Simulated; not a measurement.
# Y2Ge2K2S8Se, a composed functional: a self-consistent calculation at fixed positions

Program: an electronic-structure code (development build), plane waves with its own PAW datasets. The cell is a crystal's, with a point defect. It was generated, and needn't be a real material.

## Input

Lengths are in Å, energies in eV and positions fractional. Keys for the starting density, mixing and convergence are left out.

```yaml
crystal:
  lattice:
    - [6.618513, -0.075092, 0.02857]
    - [-0.077581, 6.897802, -0.037716]
    - [-2.714042, -0.015292, 8.360811]
  atoms:
    - { symbol: "Y", position: [0.23976, 0.488095, 0.552645] }
    - { symbol: "Y", position: [0.774945, 0.982988, 0.449892] }
    - { symbol: Ge, position: [0.768697, 0.515182, 0.666942] }
    - { symbol: Ge, position: [0.224297, 0.026625, 0.316038] }
    - { symbol: K, position: [0.265185, 0.49572, 0.05582] }
    - { symbol: K, position: [0.737554, 0.004101, 0.94026] }
    - { symbol: S, position: [0.589076, 0.512151, 0.83387] }
    - { symbol: S, position: [0.425204, 0.032172, 0.16551] }
    - { symbol: S, position: [0.020908, 0.756475, 0.717322] }
    - { symbol: S, position: [0.962288, 0.245529, 0.285179] }
    - { symbol: S, position: [0.993518, 0.252074, 0.692346] }
    - { symbol: S, position: [0.009778, 0.749378, 0.294304] }
    - { symbol: S, position: [0.560699, 0.579526, 0.432582] }
    - { symbol: S, position: [0.427063, 0.082367, 0.56303] }
    - { symbol: Se, position: [0.230139, 0.953504, 0.811174] }
kpoints:
  mp_grid: { grid: [3, 3, 2], shift: [0.0, 0.5, 0.0] }
magnetization:
  spin_polarized: false
scf:
  occupations: { method: gaussian, width: 0.2627 }
  lower_state_search: "off"
hamiltonian:
  pseudopotentials: { kind: paw }
  xc: { exchange: rpw86, correlation: pbe }
total_charge: -2
basis:
  ecutwfc: 420
```

## Result

- Free energy: -32370.0511 eV per cell, -2158.0034 eV per atom (its zero depends on the PAW datasets)
- Energy extrapolated to zero smearing: -32369.9616 eV per cell
- Valence electrons: 134
- k-points at the start of the run: 10
- Spin: not polarised

Electrons near each atom are the smooth valence density's integral over a sphere (radii in Å: Y 1.40, Ge 1.40, K 1.40, S 1.32, Se 1.40). The spheres may overlap, only waves up to 11 Å⁻¹ are summed, and the values aren't ionic charges.

| Atom | Electrons |
|---|---|
| Y 1 | 8.83 |
| Y 2 | 8.83 |
| Ge 3 | 13.58 |
| Ge 4 | 13.48 |
| K 5 | 7.82 |
| K 6 | 7.85 |
| S 7 | 5.47 |
| S 8 | 5.48 |
| S 9 | 6.03 |
| S 10 | 5.41 |
| S 11 | 5.46 |
| S 12 | 5.39 |
| S 13 | 5.52 |
| S 14 | 5.46 |
| Se 15 | 15.61 |

Long-wave Fourier components of the smooth valence density, as its integral over the cell times exp(-iG·r), in electrons:

| h k l | d, Å | Re | Im |
|---|---|---|---|
| 0 0 1 | 8.372 | -19.7 | 13.5 |
| 0 1 0 | 6.896 | 14.1 | 2.46 |
| 1 0 0 | 6.303 | 7.83 | -13.9 |
| 1 0 -1 | 5.988 | 4.65 | -7.34 |
| 0 1 -1 | 5.351 | 11.8 | 15.3 |
| 0 1 1 | 5.295 | 0.50 | -12.4 |
| 1 -1 0 | 4.711 | 3.90 | -15.5 |
| 1 1 0 | 4.596 | 2.24 | -13.6 |
| 1 -1 -1 | 4.557 | -18.0 | 6.29 |
| 1 1 -1 | 4.486 | -5.50 | -0.28 |
| 1 0 1 | 4.428 | -13.6 | -4.69 |
| 0 0 2 | 4.186 | -14.0 | 7.46 |
| 1 0 -2 | 4.112 | -21.4 | 9.05 |
| 1 -1 1 | 3.766 | 7.38 | 1.00 |

This state isn't known to be the ground state.
